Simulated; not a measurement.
# Ce2Eu2Si4, PBE: a self-consistent calculation at fixed positions

Program: an electronic-structure code (development build), plane waves with its own PAW datasets. The cell is a known structure type with other elements put in, at an estimated volume. It was generated, and needn't be a real material.

## Input

Lengths are in Å, energies in eV and positions fractional. Keys for the starting density, mixing and convergence are left out.

```yaml
crystal:
  lattice:
    - [4.56523784, 0.0, 0.0]
    - [2.28261842, -8.89944454, 0.0]
    - [0.0, 0.0, -4.51200469]
  atoms:
    - { symbol: Ce, position: [0.107, 0.786, 0.75] }
    - { symbol: Ce, position: [0.893, 0.214, 0.25] }
    - { symbol: Eu, position: [0.316, 0.368, 0.75] }
    - { symbol: Eu, position: [0.684, 0.632, 0.25] }
    - { symbol: Si, position: [0.749, 0.502, 0.75] }
    - { symbol: Si, position: [0.251, 0.498, 0.25] }
    - { symbol: Si, position: [0.457, 0.086, 0.75] }
    - { symbol: Si, position: [0.543, 0.914, 0.25] }
kpoints:
  mp_grid: { grid: [4, 2, 4], shift: [0.0, 0.5, 0.5] }
magnetization:
  spin_polarized: true
scf:
  occupations: { method: fermi_dirac }
hamiltonian:
  pseudopotentials: { kind: paw }
  xc: pbe
basis:
  ecutwfc: 420
```

## Result

- Free energy: -33226.5591 eV per cell, -4153.3199 eV per atom (its zero depends on the PAW datasets)
- Energy extrapolated to zero smearing: -33226.2850 eV per cell
- Valence electrons: 74
- k-points at the start of the run: 16 (the crystal's symmetry wasn't imposed)
- Spin: collinear
- Total spin moment of the cell: about 0.0 μB

Electrons near each atom are the smooth valence density's integral over a sphere (radii in Å: Ce 1.40, Eu 1.40, Si 1.40). The spheres may overlap, only waves up to 11 Å⁻¹ are summed, and the values aren't ionic charges. The spin moments are the program's own, from other spheres that don't overlap.

| Atom | Electrons | Spin moment, μB |
|---|---|---|
| Ce 1 | 9.26 | 0.96 |
| Ce 2 | 9.26 | -0.96 |
| Eu 3 | 15.39 | -6.38 |
| Eu 4 | 15.39 | 6.38 |
| Si 5 | 3.66 | 0.00 |
| Si 6 | 3.66 | 0.00 |
| Si 7 | 3.22 | 0.01 |
| Si 8 | 3.22 | -0.01 |

Long-wave Fourier components of the smooth valence density, as its integral over the cell times exp(-iG·r), in electrons:

| h k l | d, Å | Re | Im |
|---|---|---|---|
| 0 1 0 | 8.899 | -17.6 | 0.00 |
| 0 2 0 | 4.450 | -8.84 | 0.00 |
| 1 0 0 | 4.422 | -3.11 | 0.00 |
| 1 1 0 | 4.422 | -3.11 | 0.00 |
| 0 1 1 | 4.024 | 6.75 | 0.00 |
| 0 1 -1 | 4.024 | -6.75 | 0.00 |
| 1 -1 0 | 3.618 | 14.0 | 0.00 |
| 1 2 0 | 3.618 | 14.0 | 0.00 |
| 0 2 1 | 3.168 | -22.1 | 0.00 |
| 0 2 -1 | 3.168 | 22.1 | 0.00 |
| 1 0 1 | 3.158 | 22.8 | 0.00 |
| 1 0 -1 | 3.158 | -22.8 | 0.00 |
| 1 1 1 | 3.158 | -22.8 | 0.00 |
| 1 1 -1 | 3.158 | 22.8 | 0.00 |

This state isn't known to be the ground state. An open f shell has many self-consistent states, and a run often ends in a higher one.
